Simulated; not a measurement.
# Si4Co2Dy4, a composed functional: a self-consistent calculation at fixed positions

Program: an electronic-structure code (development build), plane waves with its own PAW datasets. The cell is strained, with displaced atoms. It was generated, and needn't be a real material.

## Input

Lengths are in Å, energies in eV and positions fractional. Keys for the starting density, mixing and convergence are left out.

```yaml
crystal:
  lattice:
    - [-0.015399, 4.099156, 0.012284]
    - [5.144198, -2.068938, 0.023219]
    - [-0.439661, 2.025085, -8.617159]
  atoms:
    - { symbol: Si, position: [0.335245, 0.310619, 0.55956] }
    - { symbol: Si, position: [0.607238, 0.703521, 0.433133] }
    - { symbol: Co, position: [0.291482, 0.973345, 0.367105] }
    - { symbol: Co, position: [0.750063, 0.091324, 0.642177] }
    - { symbol: Si, position: [0.504968, 0.884864, 0.848485] }
    - { symbol: Si, position: [0.484073, 0.101911, 0.136745] }
    - { symbol: Dy, position: [0.211425, 0.290213, 0.923942] }
    - { symbol: Dy, position: [0.830678, 0.773989, 0.096501] }
    - { symbol: Dy, position: [0.081284, 0.633777, 0.657634] }
    - { symbol: Dy, position: [0.964273, 0.321007, 0.339331] }
kpoints:
  mp_grid: { grid: [5, 4, 2], shift: [0.0, 0.0, 0.5] }
magnetization:
  spin_polarized: false
scf:
  occupations: { method: fermi_dirac, width: 0.1185 }
  lower_state_search: standard
hamiltonian:
  pseudopotentials: { kind: paw }
  xc: { exchange: r2scan, correlation: pbesol }
basis:
  ecutwfc: 500
```

## Result

- Free energy: -55339.0956 eV per cell, -5533.9096 eV per atom (its zero depends on the PAW datasets)
- Energy extrapolated to zero smearing: -55338.4259 eV per cell
- Valence electrons: 130
- k-points at the start of the run: 20
- Spin: not polarised

Electrons near each atom are the smooth valence density's integral over a sphere (radii in Å: Si 1.40, Co 1.39, Dy 1.40). The spheres may overlap, only waves up to 11 Å⁻¹ are summed, and the values aren't ionic charges.

| Atom | Electrons |
|---|---|
| Si 1 | 4.01 |
| Si 2 | 3.70 |
| Co 3 | 17.04 |
| Co 4 | 16.99 |
| Si 5 | 3.74 |
| Si 6 | 3.87 |
| Dy 7 | 17.90 |
| Dy 8 | 18.02 |
| Dy 9 | 18.22 |
| Dy 10 | 18.05 |

Long-wave Fourier components of the smooth valence density, as its integral over the cell times exp(-iG·r), in electrons:

| h k l | d, Å | Re | Im |
|---|---|---|---|
| 0 0 1 | 8.621 | -11.7 | -1.56 |
| 0 1 0 | 5.128 | 10.5 | -7.79 |
| 0 1 -1 | 4.520 | -7.20 | 11.2 |
| 0 0 2 | 4.310 | -1.19 | -1.82 |
| 0 1 1 | 4.303 | -4.47 | -3.65 |
| 1 -1 1 | 3.738 | 26.1 | -8.61 |
| 1 0 0 | 3.728 | 27.6 | -5.41 |
| 1 -1 0 | 3.715 | -9.17 | 8.33 |
| 1 0 1 | 3.687 | -0.90 | -0.15 |
| 0 1 -2 | 3.394 | -30.7 | -0.94 |
| 0 1 2 | 3.213 | 29.7 | -0.11 |
| 1 0 -1 | 3.206 | -4.37 | 1.50 |
| 1 -1 2 | 3.202 | 21.3 | 1.74 |
| 1 -1 -1 | 3.158 | 47.9 | 5.77 |

This state isn't known to be the ground state.
